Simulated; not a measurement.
# NaScO2, PBE: a self-consistent calculation at fixed positions

Program: an electronic-structure code (development build), plane waves with its own PAW datasets. The cell is strained, with displaced atoms. It was generated, and needn't be a real material.

## Input

Lengths are in Å, energies in eV and positions fractional. Keys for the starting density, mixing and convergence are left out.

```yaml
crystal:
  lattice:
    - [3.139266, -0.016963, -0.047896]
    - [-1.584324, 2.882919, 0.062484]
    - [-0.072251, -1.840063, 5.579988]
  atoms:
    - { symbol: Na, position: [0.534313, 0.088099, 0.531173] }
    - { symbol: Sc, position: [0.066522, 0.009338, 0.020793] }
    - { symbol: O, position: [0.251691, 0.564091, 0.776482] }
    - { symbol: O, position: [0.771352, 0.454019, 0.204449] }
kpoints:
  mp_grid: { grid: [7, 7, 3], shift: [0.5, 0.5, 0.0] }
magnetization:
  spin_polarized: false
scf:
  occupations: { method: fermi_dirac }
  lower_state_search: "off"
hamiltonian:
  pseudopotentials: { kind: paw }
  xc: pbe
basis:
  ecutwfc: 420
```

## Result

- Free energy: -4763.0812 eV per cell, -1190.7703 eV per atom (its zero depends on the PAW datasets)
- Energy extrapolated to zero smearing: -4763.0812 eV per cell
- Valence electrons: 32
- k-points at the start of the run: 74
- Spin: not polarised

Electrons near each atom are the smooth valence density's integral over a sphere (radii in Å: Na 1.40, Sc 1.40, O 0.95). The spheres may overlap, only waves up to 11 Å⁻¹ are summed, and the values aren't ionic charges.

| Atom | Electrons |
|---|---|
| Na 1 | 8.47 |
| Sc 2 | 9.87 |
| O 3 | 5.65 |
| O 4 | 5.70 |

Long-wave Fourier components of the smooth valence density, as the integral over the cell of the density times exp(-iG·r), in electrons:

| h k l | d, Å | Re | Im |
|---|---|---|---|
| 0 0 1 | 5.602 | 3.57 | 0.61 |
| 0 1 -1 | 2.820 | 0.91 | 2.58 |
| 0 0 2 | 2.801 | 3.97 | -4.97 |
| 1 -1 0 | 2.746 | -4.06 | -4.14 |
| 0 1 0 | 2.741 | 3.21 | -3.26 |
| 1 0 0 | 2.701 | -0.48 | -0.99 |
| 1 0 -1 | 2.618 | 3.82 | -0.67 |
| 1 -1 1 | 2.597 | 3.06 | -2.09 |
| 1 -1 -1 | 2.353 | 15.9 | 1.44 |
| 0 1 -2 | 2.343 | 18.0 | -1.25 |
| 1 0 1 | 2.283 | 16.6 | -4.91 |
| 0 1 1 | 2.214 | -3.36 | 3.03 |
| 1 0 -2 | 2.139 | -4.29 | -1.07 |
| 1 -1 2 | 2.096 | -2.27 | -2.29 |

This state isn't known to be the ground state.
